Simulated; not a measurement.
# Ta2S4Sn2, a composed functional: a self-consistent calculation at fixed positions

Program: an electronic-structure code (development build), plane waves with its own PAW datasets. The cell matches entry 1524322 of the Crystallography Open Database, at 1.032 times its volume per atom.

## Input

Lengths are in Å, energies in eV and positions fractional. Keys for the starting density, mixing and convergence are left out.

```yaml
crystal:
  lattice:
    - [3.33323598, 0.0, 0.0]
    - [-1.66661799, 2.88666523, 0.0]
    - [0.0, 0.0, 17.58590237]
  atoms:
    - { symbol: Ta, position: [0.3333, 0.6667, 0.25] }
    - { symbol: Ta, position: [0.6666, 0.3333, 0.75] }
    - { symbol: S, position: [0.0, 0.0, 0.16] }
    - { symbol: S, position: [0.0, 0.0, 0.66] }
    - { symbol: S, position: [0.0, 0.0, 0.34] }
    - { symbol: S, position: [0.0, 0.0, 0.84] }
    - { symbol: Sn, position: [0.0, 0.0, 0.0] }
    - { symbol: Sn, position: [0.0, 0.0, 0.5] }
kpoints:
  mp_grid: { grid: [6, 6, 1], shift: [0.0, 0.0, 0.0] }
magnetization:
  spin_polarized: false
scf:
  occupations: { method: fermi_dirac, width: 0.017 }
  lower_state_search: "off"
hamiltonian:
  pseudopotentials: { kind: paw }
  xc: { exchange: { slater: 0.65, rpbe: 0.35 }, correlation: lda }
basis:
  ecutwfc: 420
```

## Result

- Free energy: -35073.1989 eV per cell, -4384.1499 eV per atom (its zero depends on the PAW datasets)
- Energy extrapolated to zero smearing: -35073.1945 eV per cell
- Valence electrons: 78
- k-points at the start of the run: 13
- Spin: not polarised

Electrons near each atom are the smooth valence density's integral over a sphere (radii in Å: Ta 1.40, S 1.32, Sn 1.40). The spheres may overlap, only waves up to 11 Å⁻¹ are summed, and the values aren't ionic charges.

| Atom | Electrons |
|---|---|
| Ta 1 | 11.33 |
| Ta 2 | 11.33 |
| S 3 | 5.51 |
| S 4 | 5.51 |
| S 5 | 5.51 |
| S 6 | 5.51 |
| Sn 7 | 12.11 |
| Sn 8 | 12.11 |

Long-wave Fourier components of the smooth valence density, as its integral over the cell times exp(-iG·r), in electrons:

| h k l | d, Å | Re | Im |
|---|---|---|---|
| 0 0 2 | 8.793 | -7.17 | 0.00 |
| 0 0 4 | 4.396 | 28.9 | 0.00 |
| 0 0 6 | 2.931 | 13.3 | 0.00 |
| 1 0 0 | 2.887 | 19.2 | 0.00 |
| 1 -1 0 | 2.887 | 19.2 | 0.00 |
| 0 1 0 | 2.887 | 19.2 | 0.00 |
| 1 0 1 | 2.849 | -10.6 | 0.00 |
| 1 0 -1 | 2.849 | 10.6 | 0.00 |
| 1 -1 1 | 2.849 | 10.6 | 0.00 |
| 1 -1 -1 | 2.849 | -10.6 | 0.00 |
| 0 1 1 | 2.849 | 10.6 | 0.00 |
| 0 1 -1 | 2.849 | -10.6 | 0.00 |
| 1 0 2 | 2.743 | 17.0 | 0.00 |
| 1 0 -2 | 2.743 | 17.0 | 0.00 |

This state isn't known to be the ground state.
